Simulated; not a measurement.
# Li4C4Pb2N4, PBE: a self-consistent calculation at fixed positions

Program: an electronic-structure code (development build), plane waves with its own PAW datasets. The cell is a known structure type with other elements put in, then strained and with its atoms displaced. It was generated, and needn't be a real material.

## Input

Lengths are in Å, energies in eV and positions fractional. Keys for the starting density, mixing and convergence are left out.

```yaml
crystal:
  lattice:
    - [4.669147, 3.180875, -0.00999]
    - [4.678513, -3.194701, -0.011038]
    - [0.348159, -0.001809, -7.961515]
  atoms:
    - { symbol: Li, position: [0.230464, 0.357409, 0.824673] }
    - { symbol: Li, position: [0.646574, 0.76323, 0.669958] }
    - { symbol: Li, position: [0.77108, 0.632585, 0.175799] }
    - { symbol: Li, position: [0.341336, 0.239943, 0.319225] }
    - { symbol: C, position: [0.510069, 0.239612, 0.89894] }
    - { symbol: C, position: [0.748553, 0.482246, 0.608309] }
    - { symbol: C, position: [0.478947, 0.757905, 0.102833] }
    - { symbol: C, position: [0.25954, 0.506293, 0.396583] }
    - { symbol: Pb, position: [0.114774, 0.87888, 0.75857] }
    - { symbol: Pb, position: [0.888078, 0.109491, 0.254656] }
    - { symbol: "N", position: [0.706819, 0.163935, 0.953802] }
    - { symbol: "N", position: [0.841953, 0.275954, 0.548657] }
    - { symbol: "N", position: [0.27724, 0.840363, 0.053454] }
    - { symbol: "N", position: [0.167076, 0.720363, 0.45313] }
kpoints:
  mp_grid: { grid: [4, 4, 3], shift: [0.5, 0.5, 0.5] }
magnetization:
  spin_polarized: false
scf:
  occupations: { method: fermi_dirac }
  lower_state_search: "off"
hamiltonian:
  pseudopotentials: { kind: paw }
  xc: pbe
basis:
  ecutwfc: 420
```

## Result

- Free energy: -27162.8574 eV per cell, -1940.2041 eV per atom (its zero depends on the PAW datasets)
- Energy extrapolated to zero smearing: -27162.8234 eV per cell
- Valence electrons: 76
- k-points at the start of the run: 24
- Spin: not polarised

Electrons near each atom are the smooth valence density's integral over a sphere (radii in Å: Li 1.40, C 1.06, Pb 1.40, N 1.02). The spheres may overlap, only waves up to 11 Å⁻¹ are summed, and the values aren't ionic charges.

| Atom | Electrons |
|---|---|
| Li 1 | 3.49 |
| Li 2 | 3.54 |
| Li 3 | 3.34 |
| Li 4 | 3.60 |
| C 5 | 4.80 |
| C 6 | 4.53 |
| C 7 | 4.74 |
| C 8 | 4.44 |
| Pb 9 | 11.93 |
| Pb 10 | 11.94 |
| N 11 | 5.39 |
| N 12 | 5.23 |
| N 13 | 5.39 |
| N 14 | 5.17 |

Long-wave Fourier components of the smooth valence density, as its integral over the cell times exp(-iG·r), in electrons:

| h k l | d, Å | Re | Im |
|---|---|---|---|
| 0 0 1 | 7.961 | 0.38 | -0.19 |
| 0 1 0 | 5.272 | 10.6 | 0.16 |
| 1 0 0 | 5.258 | 10.3 | -0.70 |
| 1 1 0 | 4.669 | 26.3 | 0.49 |
| 0 1 1 | 4.450 | 3.71 | -0.09 |
| 1 0 1 | 4.440 | -3.98 | -0.76 |
| 0 1 -1 | 4.344 | 15.1 | 0.94 |
| 1 0 -1 | 4.337 | -14.2 | -0.49 |
| 1 1 1 | 4.111 | -0.78 | 0.15 |
| 0 0 2 | 3.980 | -7.87 | 1.00 |
| 1 1 -1 | 3.949 | 0.08 | 0.65 |
| 0 1 2 | 3.218 | -0.27 | 0.42 |
| 1 0 2 | 3.213 | -0.95 | 0.88 |
| 1 -1 0 | 3.188 | -6.15 | -0.25 |

This state isn't known to be the ground state.
